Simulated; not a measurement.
# Te10Hf2, PBE: a self-consistent calculation at fixed positions

Program: an electronic-structure code (development build), plane waves with its own PAW datasets. The cell matches entry 1527386 of the Crystallography Open Database, at 1.000 times its volume per atom.

## Input

Lengths are in Å, energies in eV and positions fractional. Keys for the starting density, mixing and convergence are left out.

```yaml
crystal:
  lattice:
    - [3.974383, 0.0, 0.0]
    - [1.987191, -7.246151, 0.0]
    - [0.0, 0.0, -13.730285]
  atoms:
    - { symbol: Te, position: [0.6635, 0.673, 0.75] }
    - { symbol: Te, position: [0.3365, 0.327, 0.25] }
    - { symbol: Te, position: [0.2099, 0.5802, 0.5647] }
    - { symbol: Te, position: [0.7901, 0.4198, 0.0647] }
    - { symbol: Te, position: [0.7901, 0.4198, 0.4353] }
    - { symbol: Te, position: [0.2099, 0.5802, 0.9353] }
    - { symbol: Hf, position: [0.3143, 0.3714, 0.75] }
    - { symbol: Hf, position: [0.6857, 0.6286, 0.25] }
    - { symbol: Te, position: [0.9299, 0.1402, 0.8506] }
    - { symbol: Te, position: [0.0701, 0.8598, 0.3506] }
    - { symbol: Te, position: [0.0701, 0.8598, 0.1494] }
    - { symbol: Te, position: [0.9299, 0.1402, 0.6494] }
kpoints:
  mp_grid: { grid: [5, 3, 2], shift: [0.0, 0.5, 0.5] }
magnetization:
  spin_polarized: false
scf:
  occupations: { method: fermi_dirac, width: 0.0673 }
  lower_state_search: "off"
hamiltonian:
  pseudopotentials: { kind: paw }
  xc: pbe
basis:
  ecutwfc: 420
```

## Result

- Free energy: -101247.5376 eV per cell, -8437.2948 eV per atom (its zero depends on the PAW datasets)
- Energy extrapolated to zero smearing: -101247.5349 eV per cell
- Valence electrons: 212
- k-points at the start of the run: 8
- Spin: not polarised

Electrons near each atom are the smooth valence density's integral over a sphere (radii in Å: Te 1.40, Hf 1.40). The spheres may overlap, only waves up to 11 Å⁻¹ are summed, and the values aren't ionic charges.

| Atom | Electrons |
|---|---|
| Te 1 | 14.11 |
| Te 2 | 14.11 |
| Te 3 | 14.05 |
| Te 4 | 14.05 |
| Te 5 | 14.05 |
| Te 6 | 14.05 |
| Hf 7 | 23.94 |
| Hf 8 | 23.94 |
| Te 9 | 14.12 |
| Te 10 | 14.12 |
| Te 11 | 14.12 |
| Te 12 | 14.12 |

Long-wave Fourier components of the smooth valence density, as its integral over the cell times exp(-iG·r), in electrons:

| h k l | d, Å | Re | Im |
|---|---|---|---|
| 0 1 0 | 7.246 | -60.0 | 0.00 |
| 0 0 2 | 6.865 | -54.0 | 0.00 |
| 0 1 1 | 6.409 | 33.2 | 0.00 |
| 0 1 -1 | 6.409 | -33.2 | 0.00 |
| 0 1 2 | 4.984 | 1.64 | 0.00 |
| 0 1 -2 | 4.984 | 1.64 | 0.00 |
| 0 1 3 | 3.869 | -18.1 | 0.00 |
| 0 1 -3 | 3.869 | 18.1 | 0.00 |
| 1 1 0 | 3.833 | 24.5 | 0.00 |
| 1 0 0 | 3.833 | 24.5 | 0.00 |
| 1 0 1 | 3.692 | 18.8 | 0.00 |
| 1 0 -1 | 3.692 | -18.8 | 0.00 |
| 1 1 1 | 3.692 | -18.8 | 0.00 |
| 1 1 -1 | 3.692 | 18.8 | 0.00 |

This state isn't known to be the ground state.
